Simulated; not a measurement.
# Pt4Tb2, r2SCAN: a self-consistent calculation at fixed positions

Program: an electronic-structure code (development build), plane waves with its own PAW datasets. The cell is a known structure type with other elements put in, at an estimated volume. It was generated, and needn't be a real material.

## Input

Lengths are in Å, energies in eV and positions fractional. Keys for the starting density, mixing and convergence are left out.

```yaml
crystal:
  lattice:
    - [0.0, 3.888793, 3.888793]
    - [3.888793, 0.0, 3.888793]
    - [3.888793, 3.888793, 0.0]
  atoms:
    - { symbol: Pt, position: [0.625, 0.625, 0.625] }
    - { symbol: Pt, position: [0.125, 0.625, 0.625] }
    - { symbol: Pt, position: [0.625, 0.625, 0.125] }
    - { symbol: Pt, position: [0.625, 0.125, 0.625] }
    - { symbol: Tb, position: [0.0, 0.0, 0.0] }
    - { symbol: Tb, position: [0.25, 0.25, 0.25] }
kpoints:
  mp_grid: { grid: [4, 4, 4], shift: [0.0, 0.0, 0.0] }
magnetization:
  spin_polarized: false
scf:
  occupations: { method: fermi_dirac }
  lower_state_search: standard
hamiltonian:
  pseudopotentials: { kind: paw }
  xc: r2scan
basis:
  ecutwfc: 500
```

## Result

- Free energy: -70056.8819 eV per cell, -11676.1470 eV per atom (its zero depends on the PAW datasets)
- Energy extrapolated to zero smearing: -70056.7123 eV per cell
- Valence electrons: 110
- k-points at the start of the run: 36 (the crystal's symmetry wasn't imposed)
- Spin: not polarised

Electrons near each atom are the smooth valence density's integral over a sphere (radii in Å: Pt 1.40, Tb 1.40). The spheres may overlap, only waves up to 11 Å⁻¹ are summed, and the values aren't ionic charges.

| Atom | Electrons |
|---|---|
| Pt 1 | 17.06 |
| Pt 2 | 17.06 |
| Pt 3 | 17.06 |
| Pt 4 | 17.06 |
| Tb 5 | 16.78 |
| Tb 6 | 16.78 |

Long-wave Fourier components of the smooth valence density, as its integral over the cell times exp(-iG·r), in electrons:

| h k l | d, Å | Re | Im |
|---|---|---|---|
| 0 0 1 | 4.490 | -5.48 | 5.48 |
| 0 1 0 | 4.490 | -5.48 | 5.48 |
| 1 0 0 | 4.490 | -5.48 | 5.48 |
| 1 1 1 | 4.490 | -5.48 | -5.48 |
| 0 1 -1 | 2.750 | 21.5 | 0.00 |
| 1 0 -1 | 2.750 | 21.5 | 0.00 |
| 1 1 2 | 2.750 | 21.5 | 0.00 |
| 1 2 1 | 2.750 | 21.5 | 0.00 |
| 1 -1 0 | 2.750 | 21.5 | 0.00 |
| 2 1 1 | 2.750 | 21.5 | 0.00 |
| 0 1 2 | 2.345 | 20.9 | 20.9 |
| 0 2 1 | 2.345 | 20.9 | 20.9 |
| 1 0 2 | 2.345 | 20.9 | 20.9 |
| 1 1 -1 | 2.345 | 20.9 | -20.9 |

This state isn't known to be the ground state.
